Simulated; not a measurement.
# MgSeTl6, PBE: a self-consistent calculation at fixed positions

Program: an electronic-structure code (development build), plane waves with its own PAW datasets. The cell is a stack of two films. It was generated, and needn't be a real material.

## Input

Lengths are in Å, energies in eV and positions fractional. Keys for the starting density, mixing and convergence are left out.

```yaml
crystal:
  lattice:
    - [3.732792, 0.001237, 0.01546]
    - [1.865325, -3.100797, -0.014606]
    - [0.078309, 0.130641, 18.146293]
  atoms:
    - { symbol: Mg, position: [0.515436, 0.352847, 0.041987] }
    - { symbol: Se, position: [0.15623, 0.079869, 0.150644] }
    - { symbol: Tl, position: [0.714968, 0.5459, 0.298094] }
    - { symbol: Tl, position: [0.04157, 0.827462, 0.417681] }
    - { symbol: Tl, position: [0.294714, 0.239936, 0.56236] }
    - { symbol: Tl, position: [0.655762, 0.596979, 0.651608] }
    - { symbol: Tl, position: [0.925391, 0.899272, 0.799411] }
    - { symbol: Tl, position: [0.352634, 0.249093, 0.924066] }
kpoints:
  mp_grid: { grid: [6, 6, 1], shift: [0.0, 0.5, 0.0] }
magnetization:
  spin_polarized: false
scf:
  occupations: { method: fermi_dirac, width: 0.016 }
  lower_state_search: "off"
hamiltonian:
  pseudopotentials: { kind: paw }
  xc: pbe
basis:
  ecutwfc: 420
```

## Result

- Free energy: -76054.9299 eV per cell, -9506.8662 eV per atom (its zero depends on the PAW datasets)
- Energy extrapolated to zero smearing: -76054.9276 eV per cell
- Valence electrons: 104
- k-points at the start of the run: 18
- Spin: not polarised

Electrons near each atom are the smooth valence density's integral over a sphere (radii in Å: Mg 1.40, Se 1.40, Tl 1.40). The spheres may overlap, only waves up to 11 Å⁻¹ are summed, and the values aren't ionic charges.

| Atom | Electrons |
|---|---|
| Mg 1 | 9.05 |
| Se 2 | 14.82 |
| Tl 3 | 11.26 |
| Tl 4 | 11.31 |
| Tl 5 | 11.53 |
| Tl 6 | 11.52 |
| Tl 7 | 11.28 |
| Tl 8 | 11.43 |

Long-wave Fourier components of the smooth valence density, as its integral over the cell times exp(-iG·r), in electrons:

| h k l | d, Å | Re | Im |
|---|---|---|---|
| 0 0 1 | 18.144 | -0.03 | -0.65 |
| 0 0 2 | 9.072 | 1.32 | -5.17 |
| 0 0 3 | 6.048 | -0.22 | 2.56 |
| 0 0 4 | 4.536 | -15.4 | -3.26 |
| 0 0 5 | 3.629 | 5.85 | 5.33 |
| 1 0 0 | 3.199 | 0.54 | -6.99 |
| 1 1 0 | 3.197 | 0.49 | -2.61 |
| 1 0 1 | 3.158 | -10.9 | -11.5 |
| 1 1 -1 | 3.149 | 18.3 | 11.1 |
| 1 1 1 | 3.149 | -11.2 | -1.63 |
| 1 0 -1 | 3.143 | -2.38 | -1.42 |
| 0 1 0 | 3.101 | 2.35 | -8.72 |
| 0 1 -1 | 3.064 | 7.49 | -14.5 |
| 0 1 1 | 3.050 | 3.20 | -16.5 |

This state isn't known to be the ground state.
